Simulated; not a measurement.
# Dy2H6O6, PBE +U: a self-consistent calculation at fixed positions

Program: an electronic-structure code (development build), plane waves with its own PAW datasets. The cell matches entry 4031385 of the Crystallography Open Database, at 0.997 times its volume per atom.

## Input

Lengths are in Å, energies in eV and positions fractional. Keys for the starting density, mixing and convergence are left out.

```yaml
crystal:
  lattice:
    - [6.28025212, 0.0, 0.0]
    - [-3.14012606, 5.43886219, 0.0]
    - [0.0, 0.0, 3.57372921]
  atoms:
    - { symbol: Dy, position: [0.33333, 0.66667, 0.25] }
    - { symbol: Dy, position: [0.66666, 0.33333, 0.75] }
    - { symbol: H, position: [0.29, 0.15, 0.25] }
    - { symbol: H, position: [0.14, 0.29, 0.75] }
    - { symbol: H, position: [0.85, 0.14, 0.25] }
    - { symbol: H, position: [0.71, 0.85, 0.75] }
    - { symbol: H, position: [0.86, 0.71, 0.25] }
    - { symbol: H, position: [0.15, 0.86, 0.75] }
    - { symbol: O, position: [0.3947, 0.3109, 0.25] }
    - { symbol: O, position: [0.0838, 0.3947, 0.75] }
    - { symbol: O, position: [0.6891, 0.0838, 0.25] }
    - { symbol: O, position: [0.6053, 0.6891, 0.75] }
    - { symbol: O, position: [0.9162, 0.6053, 0.25] }
    - { symbol: O, position: [0.3109, 0.9162, 0.75] }
kpoints:
  mp_grid: { grid: [4, 4, 5], shift: [0.0, 0.0, 0.5] }
magnetization:
  spin_polarized: true
scf:
  occupations: { method: fermi_dirac }
hamiltonian:
  pseudopotentials: { kind: paw }
  xc: pbe
  hubbard:
    projectors: all-electron-ortho-atomic
    sites: [{ species: Dy, l: f, u_eff: 4.27 }]
basis:
  ecutwfc: 420
```

## Result

- Free energy: -24720.0910 eV per cell, -1765.7208 eV per atom (its zero depends on the PAW datasets)
- Energy extrapolated to zero smearing: -24720.0910 eV per cell
- Valence electrons: 82
- k-points at the start of the run: 12
- Spin: collinear
- Total spin moment of the cell: about 10.0 μB

Electrons near each atom are the smooth valence density's integral over a sphere (radii in Å: Dy 1.40, H 0.66, O 0.95). The spheres may overlap, only waves up to 11 Å⁻¹ are summed, and the values aren't ionic charges. The spin moments are the program's own, from other spheres that don't overlap.

| Atom | Electrons | Spin moment, μB |
|---|---|---|
| Dy 1 | 17.69 | 4.94 |
| Dy 2 | 17.69 | 4.94 |
| H 3 | 1.30 | 0.00 |
| H 4 | 1.30 | 0.00 |
| H 5 | 1.30 | 0.00 |
| H 6 | 1.30 | 0.00 |
| H 7 | 1.30 | 0.00 |
| H 8 | 1.30 | 0.00 |
| O 9 | 5.95 | 0.00 |
| O 10 | 5.95 | 0.00 |
| O 11 | 5.95 | 0.00 |
| O 12 | 5.95 | 0.00 |
| O 13 | 5.95 | 0.00 |
| O 14 | 5.95 | 0.00 |

Long-wave Fourier components of the smooth valence density, as its integral over the cell times exp(-iG·r), in electrons:

| h k l | d, Å | Re | Im |
|---|---|---|---|
| 0 1 0 | 5.439 | -18.6 | 0.00 |
| 1 0 0 | 5.439 | -18.6 | 0.00 |
| 1 -1 0 | 5.439 | -18.6 | 0.00 |
| 1 1 0 | 3.140 | 14.3 | 0.00 |
| 1 -2 0 | 3.140 | 14.3 | 0.00 |
| 2 -1 0 | 3.140 | 14.3 | 0.00 |
| 0 1 1 | 2.987 | 13.5 | 0.00 |
| 0 1 -1 | 2.987 | -13.5 | 0.00 |
| 1 0 1 | 2.987 | -13.5 | 0.00 |
| 1 0 -1 | 2.987 | 13.5 | 0.00 |
| 1 -1 1 | 2.987 | 13.5 | 0.00 |
| 1 -1 -1 | 2.987 | -13.5 | 0.00 |
| 0 2 0 | 2.719 | -13.0 | 0.00 |
| 2 0 0 | 2.719 | -13.0 | 0.00 |

This state isn't known to be the ground state. An open f shell has many self-consistent states, and a run often ends in a higher one.
